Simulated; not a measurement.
# CO2, PBE: a self-consistent calculation at fixed positions

Program: an electronic-structure code (development build), plane waves with its own PAW datasets. The cell is a known structure type with other elements put in, at an estimated volume. It was generated, and needn't be a real material.

## Input

Lengths are in Å, energies in eV and positions fractional. Keys for the starting density, mixing and convergence are left out.

```yaml
crystal:
  lattice:
    - [0.0, 2.131867, 2.131867]
    - [2.131867, 0.0, 2.131867]
    - [2.131867, 2.131867, 0.0]
  atoms:
    - { symbol: C, position: [0.0, 0.0, 0.0] }
    - { symbol: O, position: [0.25, 0.25, 0.25] }
    - { symbol: O, position: [0.75, 0.75, 0.75] }
kpoints:
  mp_grid: { grid: [7, 7, 7], shift: [0.0, 0.0, 0.0] }
magnetization:
  spin_polarized: false
scf:
  occupations: { method: fermi_dirac }
  lower_state_search: "off"
hamiltonian:
  pseudopotentials: { kind: paw }
  xc: pbe
basis:
  ecutwfc: 420
```

## Result

- Free energy: -1373.5189 eV per cell, -457.8396 eV per atom (its zero depends on the PAW datasets)
- Energy extrapolated to zero smearing: -1373.4949 eV per cell
- Valence electrons: 16
- k-points at the start of the run: 20
- Spin: not polarised

Electrons near each atom are the smooth valence density's integral over a sphere (radii in Å: C 1.06, O 0.95). The spheres may overlap, only waves up to 11 Å⁻¹ are summed, and the values aren't ionic charges.

| Atom | Electrons |
|---|---|
| C 1 | 3.43 |
| O 2 | 5.59 |
| O 3 | 5.59 |

Long-wave Fourier components of the smooth valence density, as its integral over the cell times exp(-iG·r), in electrons:

| h k l | d, Å | Re | Im |
|---|---|---|---|
| 0 0 1 | 2.462 | 1.57 | 0.00 |
| 0 1 0 | 2.462 | 1.57 | 0.00 |
| 1 0 0 | 2.462 | 1.57 | 0.00 |
| 1 1 1 | 2.462 | 1.57 | 0.00 |
| 0 1 1 | 2.132 | -5.28 | 0.00 |
| 1 0 1 | 2.132 | -5.28 | 0.00 |
| 1 1 0 | 2.132 | -5.28 | 0.00 |
| 0 1 -1 | 1.508 | 4.06 | 0.00 |
| 1 0 -1 | 1.508 | 4.06 | 0.00 |
| 1 1 2 | 1.508 | 4.06 | 0.00 |
| 1 2 1 | 1.508 | 4.06 | 0.00 |
| 1 -1 0 | 1.508 | 4.06 | 0.00 |
| 2 1 1 | 1.508 | 4.06 | 0.00 |
| 0 1 2 | 1.286 | 0.11 | 0.00 |

This state isn't known to be the ground state.
